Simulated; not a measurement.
# DyRu3B2, PBE: a self-consistent calculation at fixed positions

Program: an electronic-structure code (development build), plane waves with its own PAW datasets. The cell matches entry 1510662 of the Crystallography Open Database, at 1.007 times its volume per atom.

## Input

Lengths are in Å, energies in eV and positions fractional. Keys for the starting density, mixing and convergence are left out.

```yaml
crystal:
  lattice:
    - [5.49842031, 0.0, 0.0]
    - [-2.74921015, 4.76177233, 0.0]
    - [0.0, 0.0, 3.0183671]
  atoms:
    - { symbol: Dy, position: [0.0, 0.0, 0.0], spin: 5.0 }
    - { symbol: Ru, position: [0.5, 0.0, 0.5], spin: 2.0 }
    - { symbol: Ru, position: [0.5, 0.5, 0.5], spin: 2.0 }
    - { symbol: Ru, position: [0.0, 0.5, 0.5], spin: 2.0 }
    - { symbol: B, position: [0.3333, 0.6667, 0.0] }
    - { symbol: B, position: [0.6666, 0.3333, 0.0] }
kpoints:
  mp_grid: { grid: [4, 4, 6], shift: [0.0, 0.0, 0.0] }
magnetization:
  spin_polarized: true
scf:
  occupations: { method: methfessel_paxton, width: 0.0644 }
hamiltonian:
  pseudopotentials: { kind: paw }
  xc: pbe
basis:
  ecutwfc: 420
```

## Result

- Free energy: -28555.8327 eV per cell, -4759.3054 eV per atom (its zero depends on the PAW datasets)
- Energy extrapolated to zero smearing: -28555.8330 eV per cell
- Valence electrons: 74
- k-points at the start of the run: 52 (the crystal's symmetry wasn't imposed)
- Spin: collinear
- Total spin moment of the cell: about 5.2 μB

Electrons near each atom are the smooth valence density's integral over a sphere (radii in Å: Dy 1.40, Ru 1.40, B 1.15). The spheres may overlap, only waves up to 11 Å⁻¹ are summed, and the values aren't ionic charges. The spin moments are the program's own, from other spheres that don't overlap.

| Atom | Electrons | Spin moment, μB |
|---|---|---|
| Dy 1 | 17.89 | 4.79 |
| Ru 2 | 15.52 | 0.08 |
| Ru 3 | 15.52 | 0.10 |
| Ru 4 | 15.52 | 0.10 |
| B 5 | 3.16 | -0.01 |
| B 6 | 3.16 | -0.01 |

Long-wave Fourier components of the smooth valence density, as its integral over the cell times exp(-iG·r), in electrons:

| h k l | d, Å | Re | Im |
|---|---|---|---|
| 0 1 0 | 4.762 | 1.01 | 0.00 |
| 1 0 0 | 4.762 | 1.01 | 0.00 |
| 1 -1 0 | 4.762 | 1.01 | 0.00 |
| 0 0 1 | 3.018 | -13.7 | 0.00 |
| 1 1 0 | 2.749 | 5.09 | 0.00 |
| 1 -2 0 | 2.749 | 5.09 | 0.00 |
| 2 -1 0 | 2.749 | 5.08 | 0.00 |
| 0 1 1 | 2.549 | 18.1 | 0.00 |
| 0 1 -1 | 2.549 | 18.1 | 0.00 |
| 1 0 1 | 2.549 | 18.1 | 0.00 |
| 1 0 -1 | 2.549 | 18.1 | 0.00 |
| 1 -1 1 | 2.549 | 18.1 | 0.00 |
| 1 -1 -1 | 2.549 | 18.1 | 0.00 |
| 0 2 0 | 2.381 | 31.8 | 0.00 |

This state isn't known to be the ground state. An open f shell has many self-consistent states, and a run often ends in a higher one.
